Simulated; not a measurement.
# Cr4Pb4, r2SCAN: a self-consistent calculation at fixed positions

Program: an electronic-structure code (development build), plane waves with its own PAW datasets. The cell is a known structure type with other elements put in, then strained and with its atoms displaced. It was generated, and needn't be a real material.

## Input

Lengths are in Å, energies in eV and positions fractional. Keys for the starting density, mixing and convergence are left out.

```yaml
crystal:
  lattice:
    - [7.043167, 0.018343, -0.106955]
    - [0.01657, 6.444267, -0.035962]
    - [-0.056358, -0.020977, 3.585279]
  atoms:
    - { symbol: Cr, position: [0.174284, 0.976388, 0.290499] }
    - { symbol: Cr, position: [0.821356, 0.036839, 0.725018] }
    - { symbol: Cr, position: [0.657767, 0.480773, 0.786684] }
    - { symbol: Cr, position: [0.332579, 0.488493, 0.246593] }
    - { symbol: Pb, position: [0.641972, 0.198778, 0.225837] }
    - { symbol: Pb, position: [0.362295, 0.806513, 0.760617] }
    - { symbol: Pb, position: [0.135271, 0.335035, 0.79068] }
    - { symbol: Pb, position: [0.89905, 0.705851, 0.24517] }
kpoints:
  mp_grid: { grid: [3, 3, 5], shift: [0.0, 0.5, 0.0] }
magnetization:
  spin_polarized: false
scf:
  occupations: { method: fermi_dirac }
  lower_state_search: "off"
hamiltonian:
  pseudopotentials: { kind: paw }
  xc: r2scan
basis:
  ecutwfc: 500
```

## Result

- Free energy: -61202.7088 eV per cell, -7650.3386 eV per atom (its zero depends on the PAW datasets)
- Energy extrapolated to zero smearing: -61202.5360 eV per cell
- Valence electrons: 112
- k-points at the start of the run: 23
- Spin: not polarised

Electrons near each atom are the smooth valence density's integral over a sphere (radii in Å: Cr 1.40, Pb 1.40). The spheres may overlap, only waves up to 11 Å⁻¹ are summed, and the values aren't ionic charges.

| Atom | Electrons |
|---|---|
| Cr 1 | 13.39 |
| Cr 2 | 13.41 |
| Cr 3 | 13.27 |
| Cr 4 | 13.48 |
| Pb 5 | 12.50 |
| Pb 6 | 12.36 |
| Pb 7 | 12.32 |
| Pb 8 | 12.20 |

Long-wave Fourier components of the smooth valence density, as its integral over the cell times exp(-iG·r), in electrons:

| h k l | d, Å | Re | Im |
|---|---|---|---|
| 1 0 0 | 7.041 | 0.36 | -1.99 |
| 0 1 0 | 6.444 | -1.77 | -2.42 |
| 1 1 0 | 4.765 | 19.1 | 5.43 |
| 1 -1 0 | 4.742 | 5.13 | -0.34 |
| 0 0 1 | 3.584 | 2.79 | -0.32 |
| 2 0 0 | 3.520 | -23.6 | -1.16 |
| 1 0 -1 | 3.235 | 8.01 | 3.76 |
| 0 2 0 | 3.222 | 14.0 | 5.56 |
| 1 0 1 | 3.155 | -13.5 | -0.40 |
| 0 1 -1 | 3.147 | -10.4 | -1.37 |
| 0 1 1 | 3.117 | -3.39 | -3.46 |
| 2 1 0 | 3.096 | -29.3 | 7.04 |
| 2 -1 0 | 3.083 | 21.7 | -2.68 |
| 1 2 0 | 2.935 | 17.9 | -3.87 |

This state isn't known to be the ground state.
